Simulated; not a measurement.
# B2Ir2In8, a composed functional: a self-consistent calculation at fixed positions

Program: an electronic-structure code (development build), plane waves with its own PAW datasets. The cell is a known structure type with other elements put in, at an estimated volume. It was generated, and needn't be a real material.

## Input

Lengths are in Å, energies in eV and positions fractional. Keys for the starting density, mixing and convergence are left out.

```yaml
crystal:
  lattice:
    - [4.256032, 0.0, 0.0]
    - [2.128016, -7.957611, 0.0]
    - [0.0, 0.0, -6.815771]
  atoms:
    - { symbol: B, position: [0.3748, 0.2504, 0.75] }
    - { symbol: B, position: [0.6252, 0.7496, 0.25] }
    - { symbol: Ir, position: [0.71906, 0.56188, 0.75] }
    - { symbol: Ir, position: [0.28094, 0.43812, 0.25] }
    - { symbol: In, position: [0.18587, 0.62826, 0.9552] }
    - { symbol: In, position: [0.81413, 0.37174, 0.4552] }
    - { symbol: In, position: [0.81413, 0.37174, 0.0448] }
    - { symbol: In, position: [0.18587, 0.62826, 0.5448] }
    - { symbol: In, position: [0.56541, 0.86918, 0.75] }
    - { symbol: In, position: [0.43459, 0.13082, 0.25] }
    - { symbol: In, position: [0.0, 0.0, 0.0] }
    - { symbol: In, position: [0.0, 0.0, 0.5] }
kpoints:
  mp_grid: { grid: [5, 3, 3], shift: [0.5, 0.0, 0.0] }
magnetization:
  spin_polarized: false
scf:
  occupations: { method: fermi_dirac }
  lower_state_search: "off"
hamiltonian:
  pseudopotentials: { kind: paw }
  xc: { exchange: slater, correlation: pbe }
basis:
  ecutwfc: 420
```

## Result

- Free energy: -66642.9256 eV per cell, -5553.5771 eV per atom (its zero depends on the PAW datasets)
- Energy extrapolated to zero smearing: -66642.8551 eV per cell
- Valence electrons: 144
- k-points at the start of the run: 16
- Spin: not polarised

Electrons near each atom are the smooth valence density's integral over a sphere (radii in Å: B 1.15, Ir 1.40, In 1.40). The spheres may overlap, only waves up to 11 Å⁻¹ are summed, and the values aren't ionic charges.

| Atom | Electrons |
|---|---|
| B 1 | 1.93 |
| B 2 | 1.93 |
| Ir 3 | 16.42 |
| Ir 4 | 16.42 |
| In 5 | 11.82 |
| In 6 | 11.82 |
| In 7 | 11.82 |
| In 8 | 11.82 |
| In 9 | 11.68 |
| In 10 | 11.68 |
| In 11 | 11.51 |
| In 12 | 11.51 |

Long-wave Fourier components of the smooth valence density, as its integral over the cell times exp(-iG·r), in electrons:

| h k l | d, Å | Re | Im |
|---|---|---|---|
| 0 1 0 | 7.958 | -22.1 | 0.00 |
| 0 1 1 | 5.176 | -30.1 | 0.00 |
| 0 1 -1 | 5.176 | 30.1 | 0.00 |
| 1 0 0 | 4.112 | 8.85 | 0.00 |
| 1 1 0 | 4.112 | 8.85 | 0.00 |
| 0 2 0 | 3.979 | 29.8 | 0.00 |
| 1 0 1 | 3.521 | -18.5 | 0.00 |
| 1 0 -1 | 3.521 | 18.5 | 0.00 |
| 1 1 1 | 3.521 | 18.5 | 0.00 |
| 1 1 -1 | 3.521 | -18.5 | 0.00 |
| 0 2 1 | 3.436 | 8.45 | 0.00 |
| 0 2 -1 | 3.436 | -8.45 | 0.00 |
| 0 0 2 | 3.408 | 2.91 | 0.00 |
| 1 2 0 | 3.320 | -5.61 | 0.00 |

This state isn't known to be the ground state.
